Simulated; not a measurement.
# CeRbSe2, PBE: a self-consistent calculation at fixed positions

Program: an electronic-structure code (development build), plane waves with its own PAW datasets. The cell is a known structure type with other elements put in, then strained and with its atoms displaced. It was generated, and needn't be a real material.

## Input

Lengths are in Å, energies in eV and positions fractional. Keys for the starting density, mixing and convergence are left out.

```yaml
crystal:
  lattice:
    - [4.545048, -0.102919, -0.020845]
    - [-2.361654, 4.004016, -0.04933]
    - [-2.340078, 1.243716, 8.3663]
  atoms:
    - { symbol: Ce, position: [0.895913, 0.924273, 0.983395] }
    - { symbol: Rb, position: [0.490077, 0.472848, 0.51123] }
    - { symbol: Se, position: [0.298351, 0.735556, 0.776011] }
    - { symbol: Se, position: [0.757697, 0.277732, 0.200746] }
kpoints:
  mp_grid: { grid: [5, 5, 2], shift: [0.0, 0.0, 0.5] }
magnetization:
  spin_polarized: false
scf:
  occupations: { method: fermi_dirac }
  lower_state_search: "off"
hamiltonian:
  pseudopotentials: { kind: paw }
  xc: pbe
basis:
  ecutwfc: 420
```

## Result

- Free energy: -20787.0878 eV per cell, -5196.7720 eV per atom (its zero depends on the PAW datasets)
- Energy extrapolated to zero smearing: -20786.9180 eV per cell
- Valence electrons: 53
- k-points at the start of the run: 25
- Spin: not polarised

Electrons near each atom are the smooth valence density's integral over a sphere (radii in Å: Ce 1.40, Rb 1.40, Se 1.40). The spheres may overlap, only waves up to 11 Å⁻¹ are summed, and the values aren't ionic charges.

| Atom | Electrons |
|---|---|
| Ce 1 | 9.26 |
| Rb 2 | 7.44 |
| Se 3 | 15.09 |
| Se 4 | 14.97 |

Long-wave Fourier components of the smooth valence density, as its integral over the cell times exp(-iG·r), in electrons:

| h k l | d, Å | Re | Im |
|---|---|---|---|
| 0 0 1 | 8.373 | 9.52 | 2.11 |
| 0 0 2 | 4.186 | -10.5 | -2.77 |
| 1 -1 -1 | 3.962 | 1.62 | 0.59 |
| 0 1 0 | 3.919 | -3.02 | 2.22 |
| 1 -1 0 | 3.833 | -12.5 | 3.82 |
| 1 0 0 | 3.804 | -3.58 | 4.08 |
| 0 1 1 | 3.734 | -14.3 | 3.18 |
| 1 0 -1 | 3.716 | -13.4 | 10.1 |
| 0 1 -1 | 3.389 | 31.7 | 0.61 |
| 1 -1 -2 | 3.373 | 32.4 | -6.41 |
| 1 0 1 | 3.256 | 29.7 | 1.28 |
| 1 -1 1 | 3.147 | -10.4 | 2.84 |
| 1 0 -2 | 3.097 | -7.02 | 3.71 |
| 0 1 2 | 3.059 | -8.00 | 2.14 |

This state isn't known to be the ground state.
